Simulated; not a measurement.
# Si2UOs2, r2SCAN: a self-consistent calculation at fixed positions

Program: an electronic-structure code (development build), plane waves with its own PAW datasets. The cell matches entry 1537976 of the Crystallography Open Database, at 1.024 times its volume per atom.

## Input

Lengths are in Å, energies in eV and positions fractional. Keys for the starting density, mixing and convergence are left out.

```yaml
crystal:
  lattice:
    - [-2.07721048, 2.07721048, 4.86285184]
    - [2.07721048, -2.07721048, 4.86285184]
    - [2.07721048, 2.07721048, -4.86285184]
  atoms:
    - { symbol: Si, position: [0.375, 0.375, 0.0] }
    - { symbol: Si, position: [0.625, 0.625, 0.0] }
    - { symbol: U, position: [0.0, 0.0, 0.0] }
    - { symbol: Os, position: [0.75, 0.25, 0.5] }
    - { symbol: Os, position: [0.25, 0.75, 0.5] }
kpoints:
  mp_grid: { grid: [5, 5, 6], shift: [0.0, 0.0, 0.0] }
magnetization:
  spin_polarized: false
scf:
  occupations: { method: fermi_dirac }
hamiltonian:
  pseudopotentials: { kind: paw }
  xc: r2scan
basis:
  ecutwfc: 500
```

## Result

- Free energy: -38175.3464 eV per cell, -7635.0693 eV per atom (its zero depends on the PAW datasets)
- Energy extrapolated to zero smearing: -38175.2808 eV per cell
- Valence electrons: 54
- k-points at the start of the run: 48
- Spin: not polarised

Electrons near each atom are the smooth valence density's integral over a sphere (radii in Å: Si 1.40, U 1.40, Os 1.40). The spheres may overlap, only waves up to 11 Å⁻¹ are summed, and the values aren't ionic charges.

| Atom | Electrons |
|---|---|
| Si 1 | 4.12 |
| Si 2 | 4.12 |
| U 3 | 10.76 |
| Os 4 | 15.16 |
| Os 5 | 15.16 |

Long-wave Fourier components of the smooth valence density, as the integral over the cell of the density times exp(-iG·r), in electrons:

| h k l | d, Å | Re | Im |
|---|---|---|---|
| 1 1 -1 | 4.863 | -16.1 | 0.00 |
| 0 1 0 | 3.821 | 4.97 | 0.00 |
| 0 1 -1 | 3.821 | 4.97 | 0.00 |
| 1 0 0 | 3.821 | 4.97 | 0.00 |
| 1 0 -1 | 3.821 | 4.97 | 0.00 |
| 0 0 1 | 2.938 | -10.7 | 0.00 |
| 1 -1 0 | 2.938 | -10.7 | 0.00 |
| 1 2 -2 | 2.556 | 4.80 | 0.00 |
| 1 2 -1 | 2.556 | 4.80 | 0.00 |
| 2 1 -2 | 2.556 | 4.80 | 0.00 |
| 2 1 -1 | 2.556 | 4.80 | 0.00 |
| 0 2 -1 | 2.514 | 18.5 | 0.00 |
| 1 1 0 | 2.514 | 18.5 | 0.00 |
| 1 1 -2 | 2.514 | 18.5 | 0.00 |

This state isn't known to be the ground state.
